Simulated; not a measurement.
# O3PbTi, LDA +U: a self-consistent calculation at fixed positions

Program: an electronic-structure code (development build), plane waves with its own PAW datasets. The cell is strained, with displaced atoms. It was generated, and needn't be a real material.

## Input

Lengths are in Å, energies in eV and positions fractional. Keys for the starting density, mixing and convergence are left out.

```yaml
crystal:
  lattice:
    - [3.95837263, 0.01122224, -0.02277403]
    - [0.01122224, 3.98275907, 0.03972308]
    - [-0.02412103, 0.04207254, 4.19911492]
  atoms:
    - { symbol: O, position: [0.52371818, 0.99776944, 0.61205072] }
    - { symbol: O, position: [0.98944203, 0.50131654, 0.60203926] }
    - { symbol: O, position: [0.49260496, 0.49138977, 0.10865616] }
    - { symbol: Pb, position: [0.01095332, 0.01877392, 0.98420558] }
    - { symbol: Ti, position: [0.49688103, 0.48174867, 0.53428955] }
kpoints:
  mp_grid: { grid: [5, 5, 4], shift: [0.5, 0.0, 0.5] }
magnetization:
  spin_polarized: true
scf:
  occupations: { method: fermi_dirac }
hamiltonian:
  pseudopotentials: { kind: paw }
  xc: lda
  hubbard:
    projectors: atomic
    sites: [{ species: Ti, l: d, u_eff: 6.85 }]
    double_counting: amf
basis:
  ecutwfc: 420
```

## Result

- Free energy: -15722.7641 eV per cell, -3144.5528 eV per atom (its zero depends on the PAW datasets)
- Energy extrapolated to zero smearing: -15722.7641 eV per cell
- Valence electrons: 44
- k-points at the start of the run: 50
- Spin: collinear, with every site's spin moment under 0.01 μB

Electrons near each atom are the smooth valence density's integral over a sphere (radii in Å: O 0.95, Pb 1.40, Ti 1.40). The spheres may overlap, only waves up to 11 Å⁻¹ are summed, and the values aren't ionic charges.

| Atom | Electrons |
|---|---|
| O 1 | 5.65 |
| O 2 | 5.65 |
| O 3 | 5.63 |
| Pb 4 | 11.83 |
| Ti 5 | 11.86 |

Eigenvalues of the Hubbard occupation matrices (spin up; spin down):

- Ti 5 3d: 0.25 0.32 0.32 0.48 0.50; 0.25 0.32 0.32 0.48 0.50

Long-wave Fourier components of the smooth valence density, as the integral over the cell of the density times exp(-iG·r), in electrons:

| h k l | d, Å | Re | Im |
|---|---|---|---|
| 0 0 1 | 4.198 | -3.08 | 6.00 |
| 0 1 0 | 3.982 | -4.32 | -2.25 |
| 1 0 0 | 3.958 | -4.28 | 0.06 |
| 0 1 1 | 2.918 | 10.8 | 1.91 |
| 1 0 -1 | 2.897 | 11.0 | -3.04 |
| 1 0 1 | 2.864 | 9.58 | 0.53 |
| 0 1 -1 | 2.861 | 10.5 | -2.47 |
| 1 1 0 | 2.816 | 9.29 | 0.39 |
| 1 -1 0 | 2.799 | 9.42 | 0.01 |
| 1 -1 -1 | 2.353 | 8.57 | 5.67 |
| 1 1 1 | 2.345 | 8.30 | -6.82 |
| 1 1 -1 | 2.332 | 8.29 | 3.39 |
| 1 -1 1 | 2.305 | 8.06 | -4.47 |
| 0 0 2 | 2.099 | 11.2 | -10.6 |

This state isn't known to be the ground state.
